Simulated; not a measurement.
# Ge9Ca5, a composed functional: a self-consistent calculation at fixed positions

Program: an electronic-structure code (development build), plane waves with its own PAW datasets. The cell is a known structure type with other elements put in, then strained and with its atoms displaced. It was generated, and needn't be a real material.

## Input

Lengths are in Å, energies in eV and positions fractional. Keys for the starting density, mixing and convergence are left out.

```yaml
crystal:
  lattice:
    - [5.901333, -0.081334, -0.030317]
    - [-3.021104, 5.250406, -0.053349]
    - [-3.035508, 1.617135, 11.939913]
  atoms:
    - { symbol: Ge, position: [0.111964, 0.833733, 0.376875] }
    - { symbol: Ge, position: [0.897819, 0.116289, 0.634878] }
    - { symbol: Ge, position: [0.970153, 0.937843, 0.984444] }
    - { symbol: Ge, position: [0.250798, 0.837012, 0.189408] }
    - { symbol: Ge, position: [0.252095, 0.265176, 0.21768] }
    - { symbol: Ge, position: [0.789604, 0.781481, 0.203793] }
    - { symbol: Ge, position: [0.72364, 0.232054, 0.787727] }
    - { symbol: Ge, position: [0.237679, 0.196855, 0.812617] }
    - { symbol: Ge, position: [0.764242, 0.709914, 0.816979] }
    - { symbol: Ca, position: [0.348734, 0.721379, 0.971252] }
    - { symbol: Ca, position: [0.685758, 0.300675, 0.049829] }
    - { symbol: Ca, position: [0.454315, 0.47609, 0.484402] }
    - { symbol: Ca, position: [0.219776, 0.733973, 0.636227] }
    - { symbol: Ca, position: [0.773666, 0.226335, 0.342268] }
kpoints:
  mp_grid: { grid: [4, 4, 2], shift: [0.0, 0.5, 0.0] }
magnetization:
  spin_polarized: false
scf:
  occupations: { method: fermi_dirac }
  lower_state_search: "off"
hamiltonian:
  pseudopotentials: { kind: paw }
  xc: { exchange: r2scan, correlation: pbesol }
basis:
  ecutwfc: 500
```

## Result

- Free energy: -47901.1234 eV per cell, -3421.5088 eV per atom (its zero depends on the PAW datasets)
- Energy extrapolated to zero smearing: -47901.0332 eV per cell
- Valence electrons: 176
- k-points at the start of the run: 16
- Spin: not polarised

Electrons near each atom are the smooth valence density's integral over a sphere (radii in Å: Ge 1.40, Ca 1.40). The spheres may overlap, only waves up to 11 Å⁻¹ are summed, and the values aren't ionic charges.

| Atom | Electrons |
|---|---|
| Ge 1 | 12.92 |
| Ge 2 | 12.81 |
| Ge 3 | 12.92 |
| Ge 4 | 12.93 |
| Ge 5 | 12.79 |
| Ge 6 | 12.94 |
| Ge 7 | 12.70 |
| Ge 8 | 12.86 |
| Ge 9 | 12.84 |
| Ca 10 | 8.35 |
| Ca 11 | 8.34 |
| Ca 12 | 8.25 |
| Ca 13 | 8.32 |
| Ca 14 | 8.33 |

Long-wave Fourier components of the smooth valence density, as its integral over the cell times exp(-iG·r), in electrons:

| h k l | d, Å | Re | Im |
|---|---|---|---|
| 0 0 1 | 11.944 | 18.0 | -1.68 |
| 0 0 2 | 5.972 | -30.5 | 5.06 |
| 0 1 0 | 5.173 | 25.2 | 4.62 |
| 1 -1 -1 | 5.138 | 26.2 | -8.86 |
| 1 0 0 | 5.008 | 21.3 | -0.22 |
| 1 -1 0 | 4.994 | 18.2 | -12.9 |
| 0 1 1 | 4.965 | 25.6 | 4.15 |
| 1 0 -1 | 4.910 | 17.5 | 5.81 |
| 0 1 -1 | 4.555 | -9.77 | 6.83 |
| 1 -1 -2 | 4.486 | -22.7 | -1.82 |
| 1 0 1 | 4.373 | -20.4 | 6.00 |
| 1 -1 1 | 4.214 | -3.81 | -7.24 |
| 1 0 -2 | 4.185 | 0.42 | -2.21 |
| 0 1 2 | 4.160 | -5.67 | 8.28 |

This state isn't known to be the ground state.
